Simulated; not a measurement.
# Er4C3, a composed functional: a self-consistent calculation at fixed positions

Program: an electronic-structure code (development build), plane waves with its own PAW datasets. The cell is a known structure type with other elements put in, then strained and with its atoms displaced. It was generated, and needn't be a real material.

## Input

Lengths are in Å, energies in eV and positions fractional. Keys for the starting density, mixing and convergence are left out.

```yaml
crystal:
  lattice:
    - [-0.026633, 3.552194, -0.023173]
    - [6.010893, -1.822616, -0.001886]
    - [2.135333, 0.020321, -5.74]
  atoms:
    - { symbol: Er, position: [0.109259, 0.293349, 0.662501] }
    - { symbol: Er, position: [0.838381, 0.680738, 0.347062] }
    - { symbol: C, position: [0.998886, 0.952825, 0.00824] }
    - { symbol: Er, position: [0.353402, 0.729275, 0.877421] }
    - { symbol: Er, position: [0.583939, 0.222402, 0.171284] }
    - { symbol: C, position: [0.745309, 0.521325, 0.74049] }
    - { symbol: C, position: [0.243536, 0.51925, 0.267407] }
kpoints:
  mp_grid: { grid: [5, 3, 3], shift: [0.5, 0.5, 0.5] }
magnetization:
  spin_polarized: false
scf:
  occupations: { method: fermi_dirac }
  lower_state_search: "off"
hamiltonian:
  pseudopotentials: { kind: paw }
  xc: { exchange: { rpw86: 0.2, rpbe: 0.8 }, correlation: lyp }
basis:
  ecutwfc: 420
```

## Result

- Free energy: -49152.6746 eV per cell, -7021.8107 eV per atom (its zero depends on the PAW datasets)
- Energy extrapolated to zero smearing: -49151.7722 eV per cell
- Valence electrons: 100
- k-points at the start of the run: 23
- Spin: not polarised

Electrons near each atom are the smooth valence density's integral over a sphere (radii in Å: Er 1.40, C 1.06). The spheres may overlap, only waves up to 11 Å⁻¹ are summed, and the values aren't ionic charges.

| Atom | Electrons |
|---|---|
| Er 1 | 20.32 |
| Er 2 | 20.69 |
| C 3 | 3.69 |
| Er 4 | 20.21 |
| Er 5 | 20.02 |
| C 6 | 3.77 |
| C 7 | 3.92 |

Long-wave Fourier components of the smooth valence density, as its integral over the cell times exp(-iG·r), in electrons:

| h k l | d, Å | Re | Im |
|---|---|---|---|
| 0 0 1 | 5.735 | 4.91 | -3.07 |
| 0 1 0 | 5.616 | -16.2 | 1.12 |
| 0 1 1 | 4.980 | 11.0 | 2.67 |
| 0 1 -1 | 3.452 | 9.10 | 6.50 |
| 1 -1 0 | 3.405 | -3.60 | -0.54 |
| 1 0 0 | 3.368 | 0.26 | -1.20 |
| 1 0 1 | 3.066 | 7.45 | 1.04 |
| 1 -1 -1 | 3.056 | 16.4 | 0.97 |
| 0 1 2 | 3.018 | -41.6 | 3.48 |
| 0 2 1 | 2.966 | -20.1 | -1.95 |
| 0 0 2 | 2.867 | -21.0 | 2.90 |
| 1 -1 1 | 2.814 | -48.6 | 1.40 |
| 0 2 0 | 2.808 | -41.0 | -11.6 |
| 1 0 -1 | 2.766 | -45.4 | -14.2 |

This state isn't known to be the ground state.
